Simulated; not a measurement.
# O6Tm2Co2, LDA: a self-consistent calculation at fixed positions

Program: an electronic-structure code (development build), plane waves with its own PAW datasets. The cell is a slab in vacuum. It was generated, and needn't be a real material.

## Input

Lengths are in Å, energies in eV and positions fractional. Keys for the starting density, mixing and convergence are left out.

```yaml
crystal:
  lattice:
    - [5.552757, 0.0, 0.0]
    - [-2.886487, 4.751128, 0.0]
    - [0.0, 0.0, 15.119822]
  atoms:
    - { symbol: O, position: [0.225487, 0.014484, 0.269804] }
    - { symbol: O, position: [0.98546, 0.411853, 0.274045] }
    - { symbol: O, position: [0.585989, 0.761732, 0.306543] }
    - { symbol: O, position: [0.299194, 0.457661, 0.199383] }
    - { symbol: O, position: [0.579292, 0.09633, 0.190415] }
    - { symbol: O, position: [0.951062, 0.689014, 0.168624] }
    - { symbol: Tm, position: [0.927266, 0.047236, 0.209726] }
    - { symbol: Tm, position: [0.605664, 0.427482, 0.24716] }
    - { symbol: Co, position: [0.262035, 0.718081, 0.087248] }
    - { symbol: Co, position: [0.586086, 0.407486, 0.062872] }
kpoints:
  mp_grid: { grid: [4, 4, 1], shift: [0.0, 0.0, 0.0] }
magnetization:
  spin_polarized: false
scf:
  occupations: { method: fermi_dirac }
  lower_state_search: "off"
hamiltonian:
  pseudopotentials: { kind: paw }
  xc: lda
basis:
  ecutwfc: 420
```

## Result

- Free energy: -38806.2140 eV per cell, -3880.6214 eV per atom (its zero depends on the PAW datasets)
- Energy extrapolated to zero smearing: -38805.7284 eV per cell
- Valence electrons: 116
- k-points at the start of the run: 10
- Spin: not polarised

Electrons near each atom are the smooth valence density's integral over a sphere (radii in Å: O 0.95, Tm 1.40, Co 1.39). The spheres may overlap, only waves up to 11 Å⁻¹ are summed, and the values aren't ionic charges.

| Atom | Electrons |
|---|---|
| O 1 | 5.50 |
| O 2 | 5.43 |
| O 3 | 5.42 |
| O 4 | 5.56 |
| O 5 | 5.54 |
| O 6 | 5.55 |
| Tm 7 | 21.58 |
| Tm 8 | 21.84 |
| Co 9 | 15.98 |
| Co 10 | 15.88 |

Long-wave Fourier components of the smooth valence density, as its integral over the cell times exp(-iG·r), in electrons:

| h k l | d, Å | Re | Im |
|---|---|---|---|
| 0 0 1 | 15.120 | 38.8 | -93.2 |
| 0 0 2 | 7.560 | -48.6 | -42.0 |
| 0 0 3 | 5.040 | -15.6 | 23.0 |
| 1 -1 0 | 4.842 | 10.7 | -12.8 |
| 0 1 0 | 4.751 | -15.7 | -4.95 |
| 1 0 0 | 4.746 | -11.3 | 10.1 |
| 1 -1 1 | 4.612 | -10.8 | -21.7 |
| 1 -1 -1 | 4.612 | 2.71 | 4.34 |
| 0 1 1 | 4.533 | -18.0 | 9.72 |
| 0 1 -1 | 4.533 | -3.40 | -4.31 |
| 1 0 1 | 4.528 | 4.16 | 0.25 |
| 1 0 -1 | 4.528 | -19.3 | -6.94 |
| 1 -1 2 | 4.078 | -23.3 | 0.65 |
| 1 -1 -2 | 4.078 | -13.3 | -6.50 |

This state isn't known to be the ground state.
